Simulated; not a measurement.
# Ba2H2Cl2, a composed functional: a self-consistent calculation at fixed positions

Program: an electronic-structure code (development build), plane waves with its own PAW datasets. The cell matches entry 9009159 of the Crystallography Open Database, at 0.979 times its volume per atom.

## Input

Lengths are in Å, energies in eV and positions fractional. Keys for the starting density, mixing and convergence are left out.

```yaml
crystal:
  lattice:
    - [4.376711, 0.0, 0.0]
    - [0.0, 4.376711, 0.0]
    - [0.0, 0.0, 7.150879]
  atoms:
    - { symbol: Ba, position: [0.0, 0.5, 0.215] }
    - { symbol: Ba, position: [0.5, 0.0, 0.785] }
    - { symbol: H, position: [0.0, 0.0, 0.0] }
    - { symbol: H, position: [0.5, 0.5, 0.0] }
    - { symbol: Cl, position: [0.0, 0.5, 0.65] }
    - { symbol: Cl, position: [0.5, 0.0, 0.35] }
kpoints:
  mp_grid: { grid: [4, 4, 3], shift: [0.5, 0.5, 0.5] }
magnetization:
  spin_polarized: false
scf:
  occupations: { method: fermi_dirac, width: 0.1454 }
  lower_state_search: "off"
hamiltonian:
  pseudopotentials: { kind: paw }
  xc: { exchange: { pbe: 0.48, b88: 0.52 }, correlation: lda }
basis:
  ecutwfc: 420
```

## Result

- Free energy: -14294.4952 eV per cell, -2382.4159 eV per atom (its zero depends on the PAW datasets)
- Energy extrapolated to zero smearing: -14294.4952 eV per cell
- Valence electrons: 36
- k-points at the start of the run: 6
- Spin: not polarised

Electrons near each atom are the smooth valence density's integral over a sphere (radii in Å: Ba 1.40, H 0.66, Cl 1.28). The spheres may overlap, only waves up to 11 Å⁻¹ are summed, and the values aren't ionic charges.

| Atom | Electrons |
|---|---|
| Ba 1 | 7.36 |
| Ba 2 | 7.36 |
| H 3 | 0.68 |
| H 4 | 0.68 |
| Cl 5 | 6.29 |
| Cl 6 | 6.29 |

Long-wave Fourier components of the smooth valence density, as its integral over the cell times exp(-iG·r), in electrons:

| h k l | d, Å | Re | Im |
|---|---|---|---|
| 0 0 1 | 7.151 | -1.79 | 0.00 |
| 0 1 1 | 3.733 | 0.00 | 1.94 |
| 0 1 -1 | 3.733 | 0.00 | -1.94 |
| 1 0 1 | 3.733 | 0.00 | -1.94 |
| 1 0 -1 | 3.733 | 0.00 | 1.94 |
| 0 0 2 | 3.575 | -8.98 | 0.00 |
| 1 1 0 | 3.095 | -13.1 | 0.00 |
| 1 -1 0 | 3.095 | -13.1 | 0.00 |
| 1 1 1 | 2.840 | 4.25 | 0.00 |
| 1 1 -1 | 2.840 | 4.25 | 0.00 |
| 1 -1 1 | 2.840 | 4.25 | 0.00 |
| 1 -1 -1 | 2.840 | 4.25 | 0.00 |
| 0 1 2 | 2.769 | 0.00 | 8.52 |
| 0 1 -2 | 2.769 | 0.00 | -8.52 |

This state isn't known to be the ground state.
